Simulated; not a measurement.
# F6IrCs, r2SCAN: a self-consistent calculation at fixed positions

Program: an electronic-structure code (development build), plane waves with its own PAW datasets. The cell is a known structure type with other elements put in, then strained and with its atoms displaced. It was generated, and needn't be a real material.

## Input

Lengths are in Å, energies in eV and positions fractional. Keys for the starting density, mixing and convergence are left out.

```yaml
crystal:
  lattice:
    - [3.957259, 2.351705, 2.766094]
    - [-3.938384, 2.274503, 2.803282]
    - [-0.057422, -4.505612, 2.68394]
  atoms:
    - { symbol: F, position: [0.198585, 0.912401, 0.287735] }
    - { symbol: F, position: [0.2925, 0.19175, 0.922969] }
    - { symbol: F, position: [0.925698, 0.283149, 0.191481] }
    - { symbol: F, position: [0.809109, 0.082673, 0.711181] }
    - { symbol: F, position: [0.711473, 0.814389, 0.081392] }
    - { symbol: F, position: [0.076369, 0.708006, 0.810425] }
    - { symbol: Ir, position: [0.001013, 0.006087, 0.995932] }
    - { symbol: Cs, position: [0.504403, 0.49945, 0.495098] }
kpoints:
  mp_grid: { grid: [4, 4, 4], shift: [0.5, 0.0, 0.0] }
magnetization:
  spin_polarized: false
scf:
  occupations: { method: fermi_dirac, width: 0.0151 }
  lower_state_search: "off"
hamiltonian:
  pseudopotentials: { kind: paw }
  xc: r2scan
basis:
  ecutwfc: 500
```

## Result

- Free energy: -22492.1760 eV per cell, -2811.5220 eV per atom (its zero depends on the PAW datasets)
- Energy extrapolated to zero smearing: -22492.1633 eV per cell
- Valence electrons: 68
- k-points at the start of the run: 32
- Spin: not polarised

Electrons near each atom are the smooth valence density's integral over a sphere (radii in Å: F 0.96, Ir 1.40, Cs 1.40). The spheres may overlap, only waves up to 11 Å⁻¹ are summed, and the values aren't ionic charges.

| Atom | Electrons |
|---|---|
| F 1 | 6.74 |
| F 2 | 6.74 |
| F 3 | 6.77 |
| F 4 | 6.78 |
| F 5 | 6.72 |
| F 6 | 6.73 |
| Ir 7 | 17.15 |
| Cs 8 | 6.68 |

Long-wave Fourier components of the smooth valence density, as its integral over the cell times exp(-iG·r), in electrons:

| h k l | d, Å | Re | Im |
|---|---|---|---|
| 1 0 0 | 5.305 | 20.3 | -0.09 |
| 0 1 0 | 5.295 | 20.6 | -0.49 |
| 0 0 1 | 5.180 | 20.6 | -0.05 |
| 1 0 -1 | 3.972 | 17.0 | -0.94 |
| 1 -1 0 | 3.947 | 15.9 | 0.63 |
| 0 1 -1 | 3.905 | 16.3 | -0.59 |
| 1 1 0 | 3.576 | 15.2 | -0.23 |
| 0 1 1 | 3.530 | 15.8 | -0.50 |
| 1 0 1 | 3.488 | 14.7 | 0.29 |
| 1 1 -1 | 3.183 | 12.2 | -0.08 |
| 1 -1 -1 | 3.172 | 12.0 | 0.20 |
| 1 -1 1 | 3.108 | 12.8 | 0.67 |
| 1 1 1 | 2.750 | -18.8 | 0.11 |
| 2 0 0 | 2.653 | 0.00 | 0.28 |

This state isn't known to be the ground state.
